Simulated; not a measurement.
# Ni4Si2O8, PBE +U: a self-consistent calculation at fixed positions

Program: an electronic-structure code (development build), plane waves with its own PAW datasets. The cell matches entry 9005828 of the Crystallography Open Database, at 1.005 times its volume per atom.

## Input

Lengths are in Å, energies in eV and positions fractional. Keys for the starting density, mixing and convergence are left out.

```yaml
crystal:
  lattice:
    - [0.0, 4.05125073, 4.05125073]
    - [4.05125073, 0.0, 4.05125073]
    - [4.05125073, 4.05125073, 0.0]
  atoms:
    - { symbol: Ni, position: [0.625, 0.625, 0.625] }
    - { symbol: Ni, position: [0.125, 0.625, 0.625] }
    - { symbol: Ni, position: [0.625, 0.625, 0.125] }
    - { symbol: Ni, position: [0.625, 0.125, 0.625] }
    - { symbol: Si, position: [0.0, 0.0, 0.0] }
    - { symbol: Si, position: [0.25, 0.25, 0.25] }
    - { symbol: O, position: [0.368, 0.368, 0.368] }
    - { symbol: O, position: [0.354, 0.882, 0.882] }
    - { symbol: O, position: [0.368, 0.368, 0.896] }
    - { symbol: O, position: [0.882, 0.354, 0.882] }
    - { symbol: O, position: [0.896, 0.368, 0.368] }
    - { symbol: O, position: [0.882, 0.882, 0.882] }
    - { symbol: O, position: [0.368, 0.896, 0.368] }
    - { symbol: O, position: [0.882, 0.882, 0.354] }
kpoints:
  mp_grid: { grid: [4, 4, 4], shift: [0.0, 0.0, 0.0] }
magnetization:
  spin_polarized: true
scf:
  occupations: { method: fermi_dirac }
hamiltonian:
  pseudopotentials: { kind: paw }
  xc: pbe
  hubbard: { projectors: atomic, sites: [{ species: Ni, l: d, u_eff: 3.59 }] }
basis:
  ecutwfc: 420
```

## Result

- Free energy: -29168.1584 eV per cell, -2083.4399 eV per atom (its zero depends on the PAW datasets)
- Energy extrapolated to zero smearing: -29168.1584 eV per cell
- Valence electrons: 128
- k-points at the start of the run: 36 (the crystal's symmetry wasn't imposed)
- Spin: collinear
- Total spin moment of the cell: about 8.0 μB

Electrons near each atom are the smooth valence density's integral over a sphere (radii in Å: Ni 1.38, Si 1.40, O 0.95). The spheres may overlap, only waves up to 11 Å⁻¹ are summed, and the values aren't ionic charges. The spin moments are the program's own, from other spheres that don't overlap.

| Atom | Electrons | Spin moment, μB |
|---|---|---|
| Ni 1 | 17.53 | 1.64 |
| Ni 2 | 17.53 | 1.64 |
| Ni 3 | 17.53 | 1.64 |
| Ni 4 | 17.53 | 1.64 |
| Si 5 | 6.70 | 0.01 |
| Si 6 | 6.70 | 0.01 |
| O 7 | 5.85 | 0.13 |
| O 8 | 5.85 | 0.13 |
| O 9 | 5.85 | 0.13 |
| O 10 | 5.85 | 0.13 |
| O 11 | 5.85 | 0.13 |
| O 12 | 5.85 | 0.13 |
| O 13 | 5.85 | 0.13 |
| O 14 | 5.85 | 0.13 |

Long-wave Fourier components of the smooth valence density, as its integral over the cell times exp(-iG·r), in electrons:

| h k l | d, Å | Re | Im |
|---|---|---|---|
| 0 0 1 | 4.678 | -18.0 | 18.0 |
| 0 1 0 | 4.678 | -18.0 | 18.0 |
| 1 0 0 | 4.678 | -18.0 | 18.0 |
| 1 1 1 | 4.678 | -18.0 | -18.0 |
| 0 1 -1 | 2.865 | 1.77 | 0.00 |
| 1 0 -1 | 2.865 | 1.77 | 0.00 |
| 1 1 2 | 2.865 | 1.77 | 0.00 |
| 1 2 1 | 2.865 | 1.77 | 0.00 |
| 1 -1 0 | 2.865 | 1.77 | 0.00 |
| 2 1 1 | 2.865 | 1.77 | 0.00 |
| 0 1 2 | 2.443 | 18.0 | 18.0 |
| 0 2 1 | 2.443 | 18.0 | 18.0 |
| 1 0 2 | 2.443 | 18.0 | 18.0 |
| 1 1 -1 | 2.443 | 18.0 | -18.0 |

This state isn't known to be the ground state.
